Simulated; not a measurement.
# O2LiCr, PBE +U: a self-consistent calculation at fixed positions

Program: an electronic-structure code (development build), plane waves with its own PAW datasets. The cell is strained, with displaced atoms. It was generated, and needn't be a real material.

## Input

Lengths are in Å, energies in eV and positions fractional. Keys for the starting density, mixing and convergence are left out.

```yaml
crystal:
  lattice:
    - [2.916018, 0.006561, -0.03897]
    - [-1.452327, 2.576783, -0.002807]
    - [-0.068408, -1.762721, 4.8127]
  atoms:
    - { symbol: O, position: [0.279614, 0.533574, 0.745] }
    - { symbol: O, position: [0.780795, 0.491009, 0.277548] }
    - { symbol: Li, position: [0.066804, 0.035626, 5.4e-05] }
    - { symbol: Cr, position: [0.498116, 0.986759, 0.521791] }
kpoints:
  mp_grid: { grid: [7, 7, 4], shift: [0.0, 0.0, 0.5] }
magnetization:
  spin_polarized: true
scf:
  occupations: { method: fermi_dirac, width: 0.0971 }
hamiltonian:
  pseudopotentials: { kind: paw }
  xc: pbe
  hubbard:
    projectors: all-electron-ortho-atomic
    sites: [{ species: Cr, l: d, u_eff: 6.23 }]
    double_counting: amf
basis:
  ecutwfc: 420
```

## Result

- Free energy: -4723.3676 eV per cell, -1180.8419 eV per atom (its zero depends on the PAW datasets)
- Energy extrapolated to zero smearing: -4723.3676 eV per cell
- Valence electrons: 29
- k-points at the start of the run: 98
- Spin: collinear
- Total spin moment of the cell: about 1.0 μB

Electrons near each atom are the smooth valence density's integral over a sphere (radii in Å: O 0.95, Li 1.40, Cr 1.40). The spheres may overlap, only waves up to 11 Å⁻¹ are summed, and the values aren't ionic charges. The spin moments are the program's own, from other spheres that don't overlap.

| Atom | Electrons | Spin moment, μB |
|---|---|---|
| O 1 | 5.77 | 0.08 |
| O 2 | 5.72 | 0.09 |
| Li 3 | 3.39 | 0.00 |
| Cr 4 | 13.92 | 0.66 |

Eigenvalues of the Hubbard occupation matrices (spin up; spin down):

- Cr 4 3d: 0.08 0.24 0.26 0.99 0.99; 0.10 0.10 0.29 0.33 0.99

Long-wave Fourier components of the smooth valence density, as the integral over the cell of the density times exp(-iG·r), in electrons:

| h k l | d, Å | Re | Im |
|---|---|---|---|
| 0 0 1 | 4.796 | -10.2 | 1.63 |
| 0 1 -1 | 2.547 | -4.51 | -2.18 |
| 1 -1 0 | 2.502 | -7.53 | 0.38 |
| 1 0 0 | 2.490 | -6.54 | -0.80 |
| 1 0 -1 | 2.422 | 1.83 | 1.40 |
| 0 1 0 | 2.415 | 2.01 | 0.88 |
| 0 0 2 | 2.398 | 1.94 | -1.09 |
| 1 -1 1 | 2.379 | 2.12 | -0.62 |
| 0 1 -2 | 2.114 | 14.2 | 2.49 |
| 1 -1 -1 | 2.086 | 14.8 | -0.10 |
| 1 0 1 | 2.046 | 14.1 | -3.07 |
| 1 0 -2 | 1.936 | -3.65 | -2.47 |
| 0 1 1 | 1.904 | -5.05 | 0.02 |
| 1 -1 2 | 1.888 | -2.61 | 1.33 |

This state isn't known to be the ground state.
